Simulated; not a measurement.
# Cl4Nd4S4, r2SCAN: a self-consistent calculation at fixed positions

Program: an electronic-structure code (development build), plane waves with its own PAW datasets. The cell is a known structure type with other elements put in, at an estimated volume. It was generated, and needn't be a real material.

## Input

Lengths are in Å, energies in eV and positions fractional. Keys for the starting density, mixing and convergence are left out.

```yaml
crystal:
  lattice:
    - [6.843724, 0.0, 0.0]
    - [-1.098842, 6.724955, 0.0]
    - [0.0, 0.0, 6.952198]
  atoms:
    - { symbol: Cl, position: [0.0847, 0.2872, 0.116] }
    - { symbol: Cl, position: [0.9153, 0.2128, 0.616] }
    - { symbol: Cl, position: [0.9153, 0.7128, 0.884] }
    - { symbol: Cl, position: [0.0847, 0.7872, 0.384] }
    - { symbol: Nd, position: [0.3177, 0.2106, 0.4647] }
    - { symbol: Nd, position: [0.6823, 0.2894, 0.9647] }
    - { symbol: Nd, position: [0.6823, 0.7894, 0.5353] }
    - { symbol: Nd, position: [0.3177, 0.7106, 0.0353] }
    - { symbol: S, position: [0.5543, 0.0083, 0.2396] }
    - { symbol: S, position: [0.4457, 0.4917, 0.7396] }
    - { symbol: S, position: [0.4457, 0.9917, 0.7604] }
    - { symbol: S, position: [0.5543, 0.5083, 0.2604] }
kpoints:
  mp_grid: { grid: [3, 3, 3], shift: [0.5, 0.5, 0.5] }
magnetization:
  spin_polarized: false
scf:
  occupations: { method: fermi_dirac }
  lower_state_search: standard
hamiltonian:
  pseudopotentials: { kind: paw }
  xc: r2scan
basis:
  ecutwfc: 500
```

## Result

- Free energy: -37356.3747 eV per cell, -3113.0312 eV per atom (its zero depends on the PAW datasets)
- Energy extrapolated to zero smearing: -37355.6313 eV per cell
- Valence electrons: 108
- k-points at the start of the run: 14 (the crystal's symmetry wasn't imposed)
- Spin: not polarised

Electrons near each atom are the smooth valence density's integral over a sphere (radii in Å: Cl 1.28, Nd 1.40, S 1.32). The spheres may overlap, only waves up to 11 Å⁻¹ are summed, and the values aren't ionic charges.

| Atom | Electrons |
|---|---|
| Cl 1 | 6.22 |
| Cl 2 | 6.22 |
| Cl 3 | 6.22 |
| Cl 4 | 6.22 |
| Nd 5 | 11.43 |
| Nd 6 | 11.43 |
| Nd 7 | 11.43 |
| Nd 8 | 11.43 |
| S 9 | 5.46 |
| S 10 | 5.46 |
| S 11 | 5.46 |
| S 12 | 5.46 |

Long-wave Fourier components of the smooth valence density, as its integral over the cell times exp(-iG·r), in electrons:

| h k l | d, Å | Re | Im |
|---|---|---|---|
| 1 0 0 | 6.754 | -17.4 | 0.00 |
| 1 0 1 | 4.844 | -9.18 | 0.00 |
| 1 0 -1 | 4.844 | 9.18 | 0.00 |
| 0 1 1 | 4.834 | -12.0 | 0.00 |
| 0 1 -1 | 4.834 | -12.0 | 0.00 |
| 1 -1 1 | 4.166 | -23.8 | 0.00 |
| 1 -1 -1 | 4.166 | -23.8 | 0.00 |
| 1 1 1 | 3.731 | 21.1 | 0.00 |
| 1 1 -1 | 3.731 | 21.1 | 0.00 |
| 0 0 2 | 3.476 | 16.1 | 0.00 |
| 2 0 0 | 3.377 | -1.32 | 0.00 |
| 0 2 0 | 3.362 | -27.8 | 0.00 |
| 1 -2 0 | 3.225 | -4.81 | 0.00 |
| 1 0 2 | 3.091 | 1.89 | 0.00 |

This state isn't known to be the ground state.
